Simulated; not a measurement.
# Cu2Se2Pb2O2, r2SCAN +U: a self-consistent calculation at fixed positions

Program: an electronic-structure code (development build), plane waves with its own PAW datasets. The cell is a known structure type with other elements put in, then strained and with its atoms displaced. It was generated, and needn't be a real material.

## Input

Lengths are in Å, energies in eV and positions fractional. Keys for the starting density, mixing and convergence are left out.

```yaml
crystal:
  lattice:
    - [4.35507, -0.015051, 0.005025]
    - [-0.015051, 4.281669, -0.012501]
    - [0.011367, -0.028277, 9.67431]
  atoms:
    - { symbol: Cu, position: [0.749872, 0.262189, 0.491661] }
    - { symbol: Cu, position: [0.259058, 0.75364, 0.512132] }
    - { symbol: Se, position: [0.245753, 0.271386, 0.345036] }
    - { symbol: Se, position: [0.743837, 0.771484, 0.650329] }
    - { symbol: Pb, position: [0.262822, 0.763236, 0.001392] }
    - { symbol: Pb, position: [0.75939, 0.222961, 0.000551] }
    - { symbol: O, position: [0.265224, 0.273325, 0.927618] }
    - { symbol: O, position: [0.728915, 0.756948, 0.065269] }
kpoints:
  mp_grid: { grid: [4, 4, 2], shift: [0.5, 0.5, 0.5] }
magnetization:
  spin_polarized: true
scf:
  occupations: { method: fermi_dirac }
hamiltonian:
  pseudopotentials: { kind: paw }
  xc: r2scan
  hubbard:
    projectors: all-electron-ortho-atomic
    sites: [{ species: Cu, l: d, u_eff: 5.43 }]
basis:
  ecutwfc: 500
```

## Result

- Free energy: -49192.2236 eV per cell, -6149.0280 eV per atom (its zero depends on the PAW datasets)
- Energy extrapolated to zero smearing: -49192.1285 eV per cell
- Valence electrons: 110
- k-points at the start of the run: 16
- Spin: collinear, with every site's spin moment under 0.01 μB

Electrons near each atom are the smooth valence density's integral over a sphere (radii in Å: Cu 1.40, Se 1.40, Pb 1.40, O 0.95). The spheres may overlap, only waves up to 11 Å⁻¹ are summed, and the values aren't ionic charges.

| Atom | Electrons |
|---|---|
| Cu 1 | 18.27 |
| Cu 2 | 18.28 |
| Se 3 | 14.88 |
| Se 4 | 14.91 |
| Pb 5 | 12.14 |
| Pb 6 | 12.14 |
| O 7 | 5.66 |
| O 8 | 5.72 |

Long-wave Fourier components of the smooth valence density, as its integral over the cell times exp(-iG·r), in electrons:

| h k l | d, Å | Re | Im |
|---|---|---|---|
| 0 0 1 | 9.674 | -18.0 | 0.27 |
| 0 0 2 | 4.837 | 52.3 | -1.01 |
| 1 0 0 | 4.355 | -2.49 | 0.00 |
| 0 1 0 | 4.282 | 1.05 | 0.19 |
| 1 0 1 | 3.975 | -14.5 | -0.94 |
| 1 0 -1 | 3.968 | 14.1 | 0.41 |
| 0 1 -1 | 3.924 | 20.7 | -2.49 |
| 0 1 1 | 3.907 | -15.3 | 2.32 |
| 1 0 2 | 3.240 | 22.9 | 2.02 |
| 1 0 -2 | 3.233 | -26.2 | 0.11 |
| 0 0 3 | 3.225 | 11.0 | 1.88 |
| 0 1 -2 | 3.215 | -31.1 | 4.77 |
| 0 1 2 | 3.197 | 33.1 | -2.76 |
| 1 -1 0 | 3.064 | -13.5 | 5.72 |

This state isn't known to be the ground state.
